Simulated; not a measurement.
# F6KYCs2, PBEsol: a self-consistent calculation at fixed positions

Program: an electronic-structure code (development build), plane waves with its own PAW datasets. The cell is a slab in vacuum. It was generated, and needn't be a real material.

## Input

Lengths are in Å, energies in eV and positions fractional. Keys for the starting density, mixing and convergence are left out.

```yaml
crystal:
  lattice:
    - [6.837555, 0.0, 0.0]
    - [-3.421794, -5.988382, 0.0]
    - [0.0, 0.0, 21.5537735]
  atoms:
    - { symbol: F, position: [0.313876, 0.098494, 0.4669875] }
    - { symbol: F, position: [0.878145, 0.145419, 0.46040448] }
    - { symbol: F, position: [0.053118, 0.522414, 0.58894892] }
    - { symbol: F, position: [0.526616, 0.476528, 0.60058619] }
    - { symbol: F, position: [0.505353, 0.942437, 0.6056375] }
    - { symbol: F, position: [0.897249, 0.650899, 0.45648775] }
    - { symbol: K, position: [0.707293, 0.303299, 0.54113903] }
    - { symbol: "Y", position: [0.000378, 0.928055, 0.3943625] }
    - { symbol: Cs, position: [0.347806, 0.617507, 0.4681575] }
    - { symbol: Cs, position: [0.042037, 0.003579, 0.57645906] }
kpoints:
  mp_grid: { grid: [3, 3, 1], shift: [0.0, 0.5, 0.0] }
magnetization:
  spin_polarized: false
scf:
  occupations: { method: gaussian, width: 0.0385 }
  lower_state_search: "off"
hamiltonian:
  pseudopotentials: { kind: paw }
  xc: pbesol
efield:
  axis: 3
  dipole_correction: true
basis:
  ecutwfc: 420
```

## Result

- Free energy: -21289.0091 eV per cell, -2128.9009 eV per atom (its zero depends on the PAW datasets)
- Energy extrapolated to zero smearing: -21288.9943 eV per cell
- Valence electrons: 80
- k-points at the start of the run: 5
- Spin: not polarised

Electrons near each atom are the smooth valence density's integral over a sphere (radii in Å: F 0.96, K 1.40, Y 1.40, Cs 1.40). The spheres may overlap, only waves up to 11 Å⁻¹ are summed, and the values aren't ionic charges.

| Atom | Electrons |
|---|---|
| F 1 | 6.61 |
| F 2 | 6.61 |
| F 3 | 6.55 |
| F 4 | 6.52 |
| F 5 | 6.50 |
| F 6 | 6.64 |
| K 7 | 7.92 |
| Y 8 | 8.63 |
| Cs 9 | 6.65 |
| Cs 10 | 6.67 |

Long-wave Fourier components of the smooth valence density, as its integral over the cell times exp(-iG·r), in electrons:

| h k l | d, Å | Re | Im |
|---|---|---|---|
| 0 0 1 | 21.554 | -70.7 | 5.35 |
| 0 0 2 | 10.777 | 47.0 | -8.20 |
| 0 0 3 | 7.185 | -18.3 | 6.39 |
| 0 1 0 | 5.988 | 5.33 | -0.61 |
| 1 -1 0 | 5.939 | 1.18 | -7.81 |
| 1 0 0 | 5.937 | 9.36 | 1.82 |
| 0 1 1 | 5.770 | -1.18 | -4.38 |
| 0 1 -1 | 5.770 | -6.84 | 7.81 |
| 1 -1 1 | 5.726 | -1.95 | 0.17 |
| 1 -1 -1 | 5.726 | 1.72 | 13.8 |
| 1 0 1 | 5.724 | -9.14 | -10.7 |
| 1 0 -1 | 5.724 | -7.68 | 7.01 |
| 0 0 4 | 5.388 | -5.39 | 0.48 |
| 0 1 2 | 5.234 | -3.84 | 5.42 |

This state isn't known to be the ground state.
